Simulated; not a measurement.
# Al2O2Cl2, Hartree-Fock: a self-consistent calculation at fixed positions

Program: an electronic-structure code (development build), plane waves with its own PAW datasets. The cell is strained, with displaced atoms. It was generated, and needn't be a real material.

## Input

Lengths are in Å, energies in eV and positions fractional. Keys for the starting density, mixing and convergence are left out.

```yaml
crystal:
  lattice:
    - [3.633107, -0.073168, 0.050629]
    - [-0.072966, 3.62099, 0.037009]
    - [0.107272, 0.07863, 7.981748]
  atoms:
    - { symbol: Al, position: [0.993512, 0.495706, 0.053555] }
    - { symbol: Al, position: [0.528103, 0.008222, 0.933007] }
    - { symbol: O, position: [0.000208, 0.020939, 0.939001] }
    - { symbol: O, position: [0.496191, 0.498982, 0.068524] }
    - { symbol: Cl, position: [0.990797, 0.009474, 0.307101] }
    - { symbol: Cl, position: [0.500448, 0.492176, 0.695112] }
kpoints:
  mp_grid: { grid: [3, 3, 1], shift: [0, 0, 0] }
magnetization:
  spin_polarized: false
scf:
  occupations: { method: fermi_dirac }
hamiltonian:
  pseudopotentials: { kind: paw }
  xc: hf
basis:
  ecutwfc: 420
```

## Result

The hybrid ran on the mesh above. Its free energy and density were then corrected to a 5×5×3 mesh, by adding the change that a PBE run showed between the two meshes.

- Free energy: -4308.8788 eV per cell, -718.1465 eV per atom (its zero depends on the PAW datasets)
- Valence electrons: 32
- k-points at the start of the run: 5
- Spin: not polarised

Electrons near each atom are the smooth valence density's integral over a sphere (radii in Å: Al 1.40, O 0.95, Cl 1.28). The spheres may overlap, only waves up to 11 Å⁻¹ are summed, and the values aren't ionic charges.

| Atom | Electrons |
|---|---|
| Al 1 | 3.00 |
| Al 2 | 2.99 |
| O 3 | 5.99 |
| O 4 | 5.94 |
| Cl 5 | 6.23 |
| Cl 6 | 6.22 |

Long-wave Fourier components of the smooth valence density, as its integral over the cell times exp(-iG·r), in electrons:

| h k l | d, Å | Re | Im |
|---|---|---|---|
| 0 0 1 | 7.978 | 10.1 | -0.14 |
| 0 0 2 | 3.989 | 0.90 | -0.07 |
| 1 0 0 | 3.630 | 0.02 | 0.33 |
| 0 1 0 | 3.618 | -0.02 | -1.29 |
| 1 0 1 | 3.339 | 0.16 | -4.17 |
| 0 1 1 | 3.321 | 0.17 | -3.96 |
| 1 0 -1 | 3.270 | -0.08 | 3.89 |
| 0 1 -1 | 3.270 | -0.23 | 2.80 |
| 1 0 2 | 2.723 | 0.17 | 9.44 |
| 0 1 2 | 2.708 | 0.71 | 9.98 |
| 0 0 3 | 2.659 | 8.03 | -0.29 |
| 0 1 -2 | 2.653 | -0.11 | -10.1 |
| 1 0 -2 | 2.648 | 0.57 | -9.43 |
| 1 -1 0 | 2.616 | 13.8 | 0.86 |

This state isn't known to be the ground state.
